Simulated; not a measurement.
# Rb2Na2S2, PBE: a self-consistent calculation at fixed positions

Program: an electronic-structure code (development build), plane waves with its own PAW datasets. The cell is strained, with displaced atoms. It was generated, and needn't be a real material.

## Input

Lengths are in Å, energies in eV and positions fractional. Keys for the starting density, mixing and convergence are left out.

```yaml
crystal:
  lattice:
    - [4.809328, -0.054027, -0.019067]
    - [-0.054027, 4.782267, 0.067844]
    - [-0.030692, 0.109207, 7.720176]
  atoms:
    - { symbol: Rb, position: [0.016563, 0.472671, 0.622231] }
    - { symbol: Rb, position: [0.559573, 0.083028, 0.325154] }
    - { symbol: Na, position: [0.014461, 0.00562, 0.989043] }
    - { symbol: Na, position: [0.557752, 0.480324, 0.013631] }
    - { symbol: S, position: [0.03494, 0.51338, 0.218235] }
    - { symbol: S, position: [0.511897, 0.973317, 0.796382] }
kpoints:
  mp_grid: { grid: [4, 4, 3], shift: [0.5, 0.0, 0.5] }
magnetization:
  spin_polarized: false
scf:
  occupations: { method: fermi_dirac }
  lower_state_search: "off"
hamiltonian:
  pseudopotentials: { kind: paw }
  xc: pbe
basis:
  ecutwfc: 420
```

## Result

- Free energy: -11317.6966 eV per cell, -1886.2828 eV per atom (its zero depends on the PAW datasets)
- Energy extrapolated to zero smearing: -11317.6966 eV per cell
- Valence electrons: 48
- k-points at the start of the run: 24
- Spin: not polarised

Electrons near each atom are the smooth valence density's integral over a sphere (radii in Å: Rb 1.40, Na 1.40, S 1.32). The spheres may overlap, only waves up to 11 Å⁻¹ are summed, and the values aren't ionic charges.

| Atom | Electrons |
|---|---|
| Rb 1 | 7.46 |
| Rb 2 | 7.48 |
| Na 3 | 8.29 |
| Na 4 | 8.30 |
| S 5 | 5.27 |
| S 6 | 5.22 |

Long-wave Fourier components of the smooth valence density, as the integral over the cell of the density times exp(-iG·r), in electrons:

| h k l | d, Å | Re | Im |
|---|---|---|---|
| 0 0 1 | 7.718 | 10.4 | -1.75 |
| 1 0 0 | 4.808 | 0.79 | 3.02 |
| 0 1 0 | 4.780 | -0.75 | -4.26 |
| 0 1 1 | 4.116 | -0.02 | 1.90 |
| 1 0 -1 | 4.095 | -2.95 | -0.49 |
| 1 0 1 | 4.067 | -0.24 | 3.17 |
| 0 1 -1 | 4.013 | 4.36 | 0.31 |
| 0 0 2 | 3.859 | 4.48 | -0.64 |
| 1 -1 0 | 3.429 | -2.88 | -1.79 |
| 1 1 0 | 3.353 | -0.37 | 1.51 |
| 1 -1 -1 | 3.163 | 18.4 | -4.89 |
| 1 -1 1 | 3.104 | 14.4 | -2.80 |
| 1 1 1 | 3.091 | 20.4 | -4.39 |
| 1 1 -1 | 3.059 | 12.1 | -2.95 |

This state isn't known to be the ground state.
